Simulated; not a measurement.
# Ti4Zn12, PBE: a self-consistent calculation at fixed positions

Program: an electronic-structure code (development build), plane waves with its own PAW datasets. The cell is a known structure type with other elements put in, then strained and with its atoms displaced. It was generated, and needn't be a real material.

## Input

Lengths are in Å, energies in eV and positions fractional. Keys for the starting density, mixing and convergence are left out.

```yaml
crystal:
  lattice:
    - [6.16724, -0.0266, -0.070821]
    - [-0.017339, 4.096839, 0.024385]
    - [-0.106797, 0.056411, 9.752967]
  atoms:
    - { symbol: Ti, position: [0.283301, 0.232241, 0.339842] }
    - { symbol: Ti, position: [0.226471, 0.756777, 0.840114] }
    - { symbol: Ti, position: [0.769107, 0.258339, 0.162654] }
    - { symbol: Ti, position: [0.710357, 0.750734, 0.664165] }
    - { symbol: Zn, position: [0.918539, 0.250053, 0.853411] }
    - { symbol: Zn, position: [0.588644, 0.740914, 0.345232] }
    - { symbol: Zn, position: [0.414786, 0.250651, 0.651361] }
    - { symbol: Zn, position: [0.093886, 0.752006, 0.149273] }
    - { symbol: Zn, position: [0.21565, 0.249091, 0.044924] }
    - { symbol: Zn, position: [0.278829, 0.745313, 0.54552] }
    - { symbol: Zn, position: [0.714792, 0.241806, 0.457983] }
    - { symbol: Zn, position: [0.778767, 0.76597, 0.961576] }
    - { symbol: Zn, position: [0.534048, 0.250317, 0.891061] }
    - { symbol: Zn, position: [0.956064, 0.744459, 0.396945] }
    - { symbol: Zn, position: [0.03493, 0.248704, 0.597831] }
    - { symbol: Zn, position: [0.465625, 0.745612, 0.102919] }
kpoints:
  mp_grid: { grid: [3, 5, 2], shift: [0.5, 0.0, 0.5] }
magnetization:
  spin_polarized: false
scf:
  occupations: { method: fermi_dirac }
  lower_state_search: "off"
hamiltonian:
  pseudopotentials: { kind: paw }
  xc: pbe
basis:
  ecutwfc: 420
```

## Result

- Free energy: -49828.1744 eV per cell, -3114.2609 eV per atom (its zero depends on the PAW datasets)
- Energy extrapolated to zero smearing: -49828.0044 eV per cell
- Valence electrons: 192
- k-points at the start of the run: 15
- Spin: not polarised

Electrons near each atom are the smooth valence density's integral over a sphere (radii in Å: Ti 1.40, Zn 1.40). The spheres may overlap, only waves up to 11 Å⁻¹ are summed, and the values aren't ionic charges.

| Atom | Electrons |
|---|---|
| Ti 1 | 10.60 |
| Ti 2 | 10.60 |
| Ti 3 | 10.60 |
| Ti 4 | 10.62 |
| Zn 5 | 11.56 |
| Zn 6 | 11.63 |
| Zn 7 | 11.64 |
| Zn 8 | 11.58 |
| Zn 9 | 11.63 |
| Zn 10 | 11.58 |
| Zn 11 | 11.61 |
| Zn 12 | 11.60 |
| Zn 13 | 11.55 |
| Zn 14 | 11.54 |
| Zn 15 | 11.52 |
| Zn 16 | 11.58 |

Long-wave Fourier components of the smooth valence density, as its integral over the cell times exp(-iG·r), in electrons:

| h k l | d, Å | Re | Im |
|---|---|---|---|
| 0 0 1 | 9.751 | 0.31 | -0.38 |
| 1 0 0 | 6.166 | -2.27 | -0.02 |
| 1 0 -1 | 5.265 | -0.70 | -0.04 |
| 1 0 1 | 5.160 | 1.13 | -0.98 |
| 0 0 2 | 4.875 | 16.3 | -0.41 |
| 0 1 0 | 4.096 | 1.18 | -0.01 |
| 1 0 -2 | 3.867 | 19.0 | -0.73 |
| 0 1 1 | 3.792 | 15.1 | 1.47 |
| 1 0 2 | 3.783 | -13.0 | 0.53 |
| 0 1 -1 | 3.761 | -14.0 | 0.21 |
| 1 -1 0 | 3.425 | 0.69 | 0.04 |
| 1 1 0 | 3.399 | 0.34 | -0.85 |
| 1 -1 -1 | 3.254 | 2.44 | 1.65 |
| 0 0 3 | 3.250 | -0.69 | 0.28 |

This state isn't known to be the ground state.
